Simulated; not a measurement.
# Mg2C2O6, r2SCAN: a self-consistent calculation at fixed positions

Program: an electronic-structure code (development build), plane waves with its own PAW datasets. The cell matches entry 9000975 of the Crystallography Open Database, at 0.971 times its volume per atom.

## Input

Lengths are in Å, energies in eV and positions fractional. Keys for the starting density, mixing and convergence are left out.

```yaml
crystal:
  lattice:
    - [2.30239783, 1.32929062, 5.01279045]
    - [-2.30239783, 1.32929062, 5.01279045]
    - [0.0, -2.65858124, 5.01279045]
  atoms:
    - { symbol: Mg, position: [0.0, 0.0, 0.0] }
    - { symbol: Mg, position: [0.5, 0.5, 0.5] }
    - { symbol: C, position: [0.25, 0.25, 0.25] }
    - { symbol: C, position: [0.75, 0.75, 0.75] }
    - { symbol: O, position: [0.5264, 0.9736, 0.25] }
    - { symbol: O, position: [0.25, 0.5264, 0.9736] }
    - { symbol: O, position: [0.9736, 0.25, 0.5264] }
    - { symbol: O, position: [0.4736, 0.0264, 0.75] }
    - { symbol: O, position: [0.75, 0.4736, 0.0264] }
    - { symbol: O, position: [0.0264, 0.75, 0.4736] }
kpoints:
  mp_grid: { grid: [5, 5, 5], shift: [0.0, 0.0, 0.0] }
magnetization:
  spin_polarized: false
scf:
  occupations: { method: fermi_dirac }
  lower_state_search: "off"
hamiltonian:
  pseudopotentials: { kind: paw }
  xc: r2scan
basis:
  ecutwfc: 500
```

## Result

- Free energy: -7774.1229 eV per cell, -777.4123 eV per atom (its zero depends on the PAW datasets)
- Energy extrapolated to zero smearing: -7774.1229 eV per cell
- Valence electrons: 64
- k-points at the start of the run: 19
- Spin: not polarised

Electrons near each atom are the smooth valence density's integral over a sphere (radii in Å: Mg 1.40, C 1.06, O 0.95). The spheres may overlap, only waves up to 11 Å⁻¹ are summed, and the values aren't ionic charges.

| Atom | Electrons |
|---|---|
| Mg 1 | 9.46 |
| Mg 2 | 9.46 |
| C 3 | 6.12 |
| C 4 | 6.12 |
| O 5 | 6.07 |
| O 6 | 6.07 |
| O 7 | 6.07 |
| O 8 | 6.07 |
| O 9 | 6.07 |
| O 10 | 6.07 |

Long-wave Fourier components of the smooth valence density, as its integral over the cell times exp(-iG·r), in electrons:

| h k l | d, Å | Re | Im |
|---|---|---|---|
| 1 1 0 | 3.523 | 3.93 | 0.00 |
| 0 1 1 | 3.523 | 3.93 | 0.00 |
| 1 0 1 | 3.523 | 3.93 | 0.00 |
| 1 1 2 | 2.736 | 22.8 | 0.00 |
| 1 2 1 | 2.736 | 22.8 | 0.00 |
| 2 1 1 | 2.736 | 22.8 | 0.00 |
| 2 2 2 | 2.506 | -13.9 | 0.00 |
| 0 1 -1 | 2.302 | 5.95 | 0.00 |
| 1 0 -1 | 2.302 | 5.95 | 0.00 |
| 1 -1 0 | 2.302 | 5.95 | 0.00 |
| 0 1 2 | 2.092 | -15.0 | 0.00 |
| 0 2 1 | 2.092 | 15.0 | 0.00 |
| 1 0 2 | 2.092 | 15.0 | 0.00 |
| 1 2 0 | 2.092 | -15.0 | 0.00 |

This state isn't known to be the ground state.
